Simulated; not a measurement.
# K4Si2Zr, PBE: a self-consistent calculation at fixed positions

Program: an electronic-structure code (development build), plane waves with its own PAW datasets. The cell is a known structure type with other elements put in, then strained and with its atoms displaced. It was generated, and needn't be a real material.

## Input

Lengths are in Å, energies in eV and positions fractional. Keys for the starting density, mixing and convergence are left out.

```yaml
crystal:
  lattice:
    - [6.145528, 0.010542, -0.011921]
    - [-3.063635, 5.094214, 0.098859]
    - [-3.085025, 1.832262, 7.757581]
  atoms:
    - { symbol: K, position: [0.785482, 0.220954, 0.360886] }
    - { symbol: K, position: [0.223835, 0.793695, 0.644045] }
    - { symbol: K, position: [0.924423, 0.058403, 0.78085] }
    - { symbol: K, position: [0.083956, 0.942517, 0.219222] }
    - { symbol: Si, position: [0.649246, 0.38241, 0.902603] }
    - { symbol: Si, position: [0.369289, 0.631329, 0.107667] }
    - { symbol: Zr, position: [0.497505, 0.491248, 0.499033] }
kpoints:
  mp_grid: { grid: [4, 4, 3], shift: [0.5, 0.5, 0.0] }
magnetization:
  spin_polarized: false
scf:
  occupations: { method: fermi_dirac }
  lower_state_search: "off"
hamiltonian:
  pseudopotentials: { kind: paw }
  xc: pbe
basis:
  ecutwfc: 420
```

## Result

- Free energy: -11600.9465 eV per cell, -1657.2781 eV per atom (its zero depends on the PAW datasets)
- Energy extrapolated to zero smearing: -11600.7607 eV per cell
- Valence electrons: 56
- k-points at the start of the run: 24
- Spin: not polarised

Electrons near each atom are the smooth valence density's integral over a sphere (radii in Å: K 1.40, Si 1.40, Zr 1.40). The spheres may overlap, only waves up to 11 Å⁻¹ are summed, and the values aren't ionic charges.

| Atom | Electrons |
|---|---|
| K 1 | 7.88 |
| K 2 | 7.88 |
| K 3 | 7.85 |
| K 4 | 7.85 |
| Si 5 | 2.75 |
| Si 6 | 2.77 |
| Zr 7 | 9.82 |

Long-wave Fourier components of the smooth valence density, as its integral over the cell times exp(-iG·r), in electrons:

| h k l | d, Å | Re | Im |
|---|---|---|---|
| 0 0 1 | 7.717 | -12.1 | -0.09 |
| 1 0 0 | 5.157 | 2.44 | -0.35 |
| 1 -1 -1 | 5.149 | 3.09 | 0.19 |
| 0 1 0 | 4.941 | 3.41 | -0.50 |
| 1 0 -1 | 4.770 | 5.15 | 0.02 |
| 1 -1 0 | 4.746 | 4.63 | -0.74 |
| 0 1 1 | 4.728 | 2.92 | 1.31 |
| 1 -1 -2 | 3.934 | 7.24 | -0.15 |
| 1 0 1 | 3.927 | 8.02 | 0.25 |
| 0 0 2 | 3.858 | -5.46 | 0.12 |
| 0 1 -1 | 3.759 | 9.10 | 0.19 |
| 0 1 2 | 3.490 | -3.43 | -1.36 |
| 1 0 -2 | 3.453 | -1.88 | 0.20 |
| 1 -1 1 | 3.437 | -2.18 | 0.31 |

This state isn't known to be the ground state.
